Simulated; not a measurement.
# W2Se2, r2SCAN: a self-consistent calculation at fixed positions

Program: an electronic-structure code (development build), plane waves with its own PAW datasets. The cell is a known structure type with other elements put in, at an estimated volume. It was generated, and needn't be a real material.

## Input

Lengths are in Å, energies in eV and positions fractional. Keys for the starting density, mixing and convergence are left out.

```yaml
crystal:
  lattice:
    - [2.79137839, 2.64695207, 0.0]
    - [2.79137839, -2.64695207, 0.0]
    - [0.96069979, 0.0, -15.47680323]
  atoms:
    - { symbol: W, position: [0.7213, 0.7213, 0.59435] }
    - { symbol: W, position: [0.2787, 0.2787, 0.40565] }
    - { symbol: Se, position: [0.2379, 0.2379, 0.5655] }
    - { symbol: Se, position: [0.7621, 0.7621, 0.4345] }
kpoints:
  mp_grid: { grid: [5, 5, 2], shift: [0.5, 0.5, 0.0] }
magnetization:
  spin_polarized: false
scf:
  occupations: { method: fermi_dirac }
  lower_state_search: "off"
hamiltonian:
  pseudopotentials: { kind: paw }
  xc: r2scan
basis:
  ecutwfc: 500
```

## Result

- Free energy: -31743.9052 eV per cell, -7935.9763 eV per atom (its zero depends on the PAW datasets)
- Energy extrapolated to zero smearing: -31743.7800 eV per cell
- Valence electrons: 60
- k-points at the start of the run: 18
- Spin: not polarised

Electrons near each atom are the smooth valence density's integral over a sphere (radii in Å: W 1.40, Se 1.40). The spheres may overlap, only waves up to 11 Å⁻¹ are summed, and the values aren't ionic charges.

| Atom | Electrons |
|---|---|
| W 1 | 12.17 |
| W 2 | 12.17 |
| Se 3 | 15.24 |
| Se 4 | 15.24 |

Long-wave Fourier components of the smooth valence density, as its integral over the cell times exp(-iG·r), in electrons:

| h k l | d, Å | Re | Im |
|---|---|---|---|
| 0 0 1 | 15.477 | -51.4 | 0.00 |
| 0 0 2 | 7.738 | 29.7 | 0.00 |
| 0 0 3 | 5.159 | -4.70 | 0.00 |
| 0 0 4 | 3.869 | -15.0 | 0.00 |
| 0 1 0 | 3.838 | -1.40 | 0.00 |
| 1 0 0 | 3.838 | -1.40 | 0.00 |
| 0 1 1 | 3.763 | 0.98 | 0.00 |
| 1 0 1 | 3.763 | 0.98 | 0.00 |
| 0 1 -1 | 3.688 | 0.91 | 0.00 |
| 1 0 -1 | 3.688 | 0.91 | 0.00 |
| 0 1 2 | 3.498 | -1.86 | 0.00 |
| 1 0 2 | 3.498 | -1.86 | 0.00 |
| 0 1 -2 | 3.381 | 2.08 | 0.00 |
| 1 0 -2 | 3.381 | 2.08 | 0.00 |

This state isn't known to be the ground state.
